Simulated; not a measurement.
# Mo4Zr2, PBE: a self-consistent calculation at fixed positions

Program: an electronic-structure code (development build), plane waves with its own PAW datasets. The cell is disordered. It was generated, and needn't be a real material.

## Input

Lengths are in Å, energies in eV and positions fractional. Keys for the starting density, mixing and convergence are left out.

```yaml
crystal:
  lattice:
    - [4.798588, -0.374946, -0.253648]
    - [-1.461124, 4.93826, 0.048686]
    - [0.956187, -0.709462, 4.915706]
  atoms:
    - { symbol: Mo, position: [0.669619, 0.145701, 0.284224] }
    - { symbol: Mo, position: [0.91901, 0.847431, 0.601614] }
    - { symbol: Mo, position: [0.375022, 0.696697, 0.526262] }
    - { symbol: Mo, position: [0.172122, 0.791196, 0.113732] }
    - { symbol: Zr, position: [0.870375, 0.355822, 0.768752] }
    - { symbol: Zr, position: [0.319564, 0.327327, 0.042958] }
kpoints:
  mp_grid: { grid: [4, 4, 4], shift: [0.5, 0.0, 0.0] }
magnetization:
  spin_polarized: false
scf:
  occupations: { method: fermi_dirac }
  lower_state_search: "off"
hamiltonian:
  pseudopotentials: { kind: paw }
  xc: pbe
basis:
  ecutwfc: 420
```

## Result

- Free energy: -28185.8778 eV per cell, -4697.6463 eV per atom (its zero depends on the PAW datasets)
- Energy extrapolated to zero smearing: -28185.7592 eV per cell
- Valence electrons: 80
- k-points at the start of the run: 32
- Spin: not polarised

Electrons near each atom are the smooth valence density's integral over a sphere (radii in Å: Mo 1.40, Zr 1.40). The spheres may overlap, only waves up to 11 Å⁻¹ are summed, and the values aren't ionic charges.

| Atom | Electrons |
|---|---|
| Mo 1 | 12.71 |
| Mo 2 | 12.86 |
| Mo 3 | 12.92 |
| Mo 4 | 12.92 |
| Zr 5 | 10.58 |
| Zr 6 | 10.40 |

Long-wave Fourier components of the smooth valence density, as its integral over the cell times exp(-iG·r), in electrons:

| h k l | d, Å | Re | Im |
|---|---|---|---|
| 0 0 1 | 4.955 | -4.05 | -3.14 |
| 0 1 0 | 4.765 | 2.52 | 6.33 |
| 1 0 0 | 4.482 | 3.89 | -3.95 |
| 1 -1 0 | 4.018 | -12.4 | 0.48 |
| 0 1 -1 | 3.696 | -1.28 | -5.35 |
| 1 0 1 | 3.487 | -4.12 | 0.34 |
| 1 -1 1 | 3.473 | -2.03 | -0.97 |
| 0 1 1 | 3.222 | -6.96 | -19.0 |
| 1 0 -1 | 3.183 | 6.99 | -19.3 |
| 1 -1 -1 | 2.857 | 1.91 | -14.5 |
| 1 1 0 | 2.821 | 14.6 | 11.2 |
| 1 -2 0 | 2.483 | -2.31 | -6.21 |
| 0 0 2 | 2.478 | 2.37 | -12.7 |
| 1 1 -1 | 2.476 | -13.2 | 4.18 |

This state isn't known to be the ground state.
